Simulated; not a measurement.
# I6Cs2Te, r2SCAN: a self-consistent calculation at fixed positions

Program: an electronic-structure code (development build), plane waves with its own PAW datasets. The cell is strained, with displaced atoms. It was generated, and needn't be a real material. It carries a charge of -1 e.

## Input

Lengths are in Å, energies in eV and positions fractional. Keys for the starting density, mixing and convergence are left out.

```yaml
crystal:
  lattice:
    - [-0.108331, 6.255964, 5.777221]
    - [5.954083, -0.074198, 5.743088]
    - [5.724108, 5.991857, 0.155776]
  atoms:
    - { symbol: I, position: [0.746349, 0.279136, 0.248055], spin: 0.1111 }
    - { symbol: I, position: [0.273631, 0.723732, 0.255828], spin: 0.1111 }
    - { symbol: I, position: [0.242759, 0.747019, 0.760762], spin: 0.1111 }
    - { symbol: I, position: [0.767128, 0.207405, 0.755635], spin: 0.1111 }
    - { symbol: I, position: [0.249664, 0.263423, 0.733533], spin: 0.1111 }
    - { symbol: I, position: [0.744839, 0.738496, 0.260424], spin: 0.1111 }
    - { symbol: Cs, position: [0.263, 0.223649, 0.259166], spin: 0.1111 }
    - { symbol: Cs, position: [0.746466, 0.752735, 0.720702], spin: 0.1111 }
    - { symbol: Te, position: [0.992378, 0.986468, 0.989935], spin: 0.1111 }
kpoints:
  mp_grid: { grid: [3, 3, 3], shift: [0.0, 0.5, 0.0] }
magnetization:
  spin_polarized: true
scf:
  occupations: { method: fermi_dirac, width: 0.0345 }
hamiltonian:
  pseudopotentials: { kind: paw }
  xc: r2scan
basis:
  ecutwfc: 500
total_charge: -1.0
```

## Result

- Free energy: -63536.9065 eV per cell, -7059.6563 eV per atom (its zero depends on the PAW datasets)
- Energy extrapolated to zero smearing: -63536.9025 eV per cell
- Valence electrons: 137
- k-points at the start of the run: 14
- Spin: collinear
- Total spin moment of the cell: about -0.8 μB

Electrons near each atom are the smooth valence density's integral over a sphere (radii in Å: I 1.40, Cs 1.40, Te 1.40). The spheres may overlap, only waves up to 11 Å⁻¹ are summed, and the values aren't ionic charges. The spin moments are the program's own, from other spheres that don't overlap.

| Atom | Electrons | Spin moment, μB |
|---|---|---|
| I 1 | 15.10 | 0.00 |
| I 2 | 15.12 | -0.07 |
| I 3 | 15.13 | -0.02 |
| I 4 | 15.15 | -0.14 |
| I 5 | 15.10 | -0.01 |
| I 6 | 15.13 | -0.01 |
| Cs 7 | 6.68 | 0.00 |
| Cs 8 | 6.68 | 0.00 |
| Te 9 | 13.98 | -0.29 |

Long-wave Fourier components of the smooth valence density, as the integral over the cell of the density times exp(-iG·r), in electrons:

| h k l | d, Å | Re | Im |
|---|---|---|---|
| 1 0 0 | 6.958 | 12.6 | 0.72 |
| 0 1 0 | 6.912 | 11.4 | 1.82 |
| 1 1 1 | 6.812 | 10.2 | 2.58 |
| 0 0 1 | 6.570 | 10.9 | 0.53 |
| 1 0 1 | 6.151 | 30.5 | 7.18 |
| 0 1 1 | 5.885 | 29.7 | 9.06 |
| 1 1 0 | 5.679 | 29.4 | 2.03 |
| 1 -1 0 | 4.378 | -2.58 | 4.91 |
| 2 1 1 | 4.243 | -4.60 | 3.25 |
| 1 1 2 | 4.137 | -4.97 | 7.97 |
| 1 2 1 | 4.133 | -5.12 | 15.0 |
| 0 1 -1 | 4.106 | -3.69 | -6.67 |
| 1 0 -1 | 4.042 | -4.21 | -4.84 |
| 2 0 1 | 3.753 | 14.6 | 1.54 |

This state isn't known to be the ground state.
